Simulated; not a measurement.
# Ga2Al2Sr3, r2SCAN: a self-consistent calculation at fixed positions

Program: an electronic-structure code (development build), plane waves with its own PAW datasets. The cell is a known structure type with other elements put in, at an estimated volume. It was generated, and needn't be a real material.

## Input

Lengths are in Å, energies in eV and positions fractional. Keys for the starting density, mixing and convergence are left out.

```yaml
crystal:
  lattice:
    - [0.0, 0.0, 4.840509]
    - [4.371535, 0.0, 0.0]
    - [2.185768, 9.690318, -2.420254]
  atoms:
    - { symbol: Ga, position: [0.3584, 0.6416, 0.7168] }
    - { symbol: Ga, position: [0.6416, 0.3584, 0.2832] }
    - { symbol: Al, position: [0.4351, 0.0649, 0.8702] }
    - { symbol: Al, position: [0.5649, 0.9351, 0.1298] }
    - { symbol: Sr, position: [0.0, 0.5, 0.0] }
    - { symbol: Sr, position: [0.1832, 0.8168, 0.3664] }
    - { symbol: Sr, position: [0.8168, 0.1832, 0.6336] }
kpoints:
  mp_grid: { grid: [4, 4, 2], shift: [0.5, 0.5, 0.0] }
magnetization:
  spin_polarized: false
scf:
  occupations: { method: fermi_dirac }
  lower_state_search: "off"
hamiltonian:
  pseudopotentials: { kind: paw }
  xc: r2scan
basis:
  ecutwfc: 500
```

## Result

- Free energy: -19329.5862 eV per cell, -2761.3695 eV per atom (its zero depends on the PAW datasets)
- Energy extrapolated to zero smearing: -19329.5149 eV per cell
- Valence electrons: 62
- k-points at the start of the run: 16
- Spin: not polarised

Electrons near each atom are the smooth valence density's integral over a sphere (radii in Å: Ga 1.40, Al 1.40, Sr 1.40). The spheres may overlap, only waves up to 11 Å⁻¹ are summed, and the values aren't ionic charges.

| Atom | Electrons |
|---|---|
| Ga 1 | 12.01 |
| Ga 2 | 12.01 |
| Al 3 | 2.08 |
| Al 4 | 2.08 |
| Sr 5 | 8.01 |
| Sr 6 | 8.02 |
| Sr 7 | 8.02 |

Long-wave Fourier components of the smooth valence density, as its integral over the cell times exp(-iG·r), in electrons:

| h k l | d, Å | Re | Im |
|---|---|---|---|
| 0 0 1 | 9.690 | -4.59 | 0.00 |
| 0 0 2 | 4.845 | -15.3 | 0.00 |
| 1 0 -1 | 4.696 | -4.47 | 0.00 |
| 1 0 0 | 4.696 | -4.47 | 0.00 |
| 0 1 0 | 4.264 | -12.2 | 0.00 |
| 0 1 1 | 4.264 | -12.2 | 0.00 |
| 1 0 1 | 3.874 | 12.3 | 0.00 |
| 1 0 -2 | 3.874 | 12.3 | 0.00 |
| 0 1 2 | 3.620 | 2.34 | 0.00 |
| 0 1 -1 | 3.620 | 2.34 | 0.00 |
| 1 1 0 | 3.244 | 22.7 | 0.00 |
| 1 -1 -1 | 3.244 | 22.7 | 0.00 |
| 0 0 3 | 3.230 | 23.4 | 0.00 |
| 1 1 -1 | 3.076 | -15.7 | 0.00 |

This state isn't known to be the ground state.
